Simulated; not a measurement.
# F6I2Sn4, a composed functional: a self-consistent calculation at fixed positions

Program: an electronic-structure code (development build), plane waves with its own PAW datasets. The cell is strained, with displaced atoms. It was generated, and needn't be a real material.

## Input

Lengths are in Å, energies in eV and positions fractional. Keys for the starting density, mixing and convergence are left out.

```yaml
crystal:
  lattice:
    - [0.012134, 4.318111, -0.012909]
    - [6.647664, -2.140315, -0.01744]
    - [0.033058, 0.027584, -9.23668]
  atoms:
    - { symbol: F, position: [0.22169, 0.417585, 0.464017] }
    - { symbol: F, position: [0.787715, 0.581704, 0.961092] }
    - { symbol: F, position: [0.189238, 0.419965, 0.039234] }
    - { symbol: F, position: [0.79079, 0.58533, 0.541948] }
    - { symbol: I, position: [0.011969, 0.039406, 0.758326] }
    - { symbol: I, position: [0.977921, 0.956196, 0.240673] }
    - { symbol: F, position: [0.287664, 0.579128, 0.751434] }
    - { symbol: F, position: [0.727814, 0.416253, 0.259105] }
    - { symbol: Sn, position: [0.365967, 0.724671, 0.565941] }
    - { symbol: Sn, position: [0.639369, 0.290336, 0.064283] }
    - { symbol: Sn, position: [0.346994, 0.709107, 0.928033] }
    - { symbol: Sn, position: [0.645658, 0.293561, 0.429254] }
kpoints:
  mp_grid: { grid: [5, 3, 2], shift: [0.5, 0.0, 0.5] }
magnetization:
  spin_polarized: false
scf:
  occupations: { method: fermi_dirac }
  lower_state_search: "off"
hamiltonian:
  pseudopotentials: { kind: paw }
  xc: { exchange: r2scan, correlation: pbe }
basis:
  ecutwfc: 500
```

## Result

- Free energy: -44070.0587 eV per cell, -3672.5049 eV per atom (its zero depends on the PAW datasets)
- Energy extrapolated to zero smearing: -44070.0587 eV per cell
- Valence electrons: 132
- k-points at the start of the run: 15
- Spin: not polarised

Electrons near each atom are the smooth valence density's integral over a sphere (radii in Å: F 0.96, I 1.40, Sn 1.40). The spheres may overlap, only waves up to 11 Å⁻¹ are summed, and the values aren't ionic charges.

| Atom | Electrons |
|---|---|
| F 1 | 6.76 |
| F 2 | 6.78 |
| F 3 | 6.78 |
| F 4 | 6.76 |
| I 5 | 15.10 |
| I 6 | 15.10 |
| F 7 | 6.90 |
| F 8 | 6.95 |
| Sn 9 | 12.13 |
| Sn 10 | 12.15 |
| Sn 11 | 12.39 |
| Sn 12 | 12.59 |

Long-wave Fourier components of the smooth valence density, as the integral over the cell of the density times exp(-iG·r), in electrons:

| h k l | d, Å | Re | Im |
|---|---|---|---|
| 0 0 1 | 9.236 | 1.44 | 0.46 |
| 0 1 0 | 6.654 | -16.5 | 0.68 |
| 0 1 1 | 5.417 | -19.3 | -0.03 |
| 0 1 -1 | 5.380 | 21.1 | -0.53 |
| 0 0 2 | 4.618 | 11.1 | 1.29 |
| 1 0 0 | 4.114 | 4.28 | 1.01 |
| 1 -1 0 | 4.101 | 2.58 | 0.01 |
| 0 1 2 | 3.807 | -35.7 | -1.79 |
| 0 1 -2 | 3.781 | -37.9 | 1.22 |
| 1 0 1 | 3.769 | 23.8 | -1.19 |
| 1 -1 1 | 3.752 | -21.4 | 0.57 |
| 1 0 -1 | 3.747 | -17.9 | -0.01 |
| 1 -1 -1 | 3.743 | 21.7 | -0.20 |
| 0 2 0 | 3.327 | 5.60 | 2.29 |

This state isn't known to be the ground state.
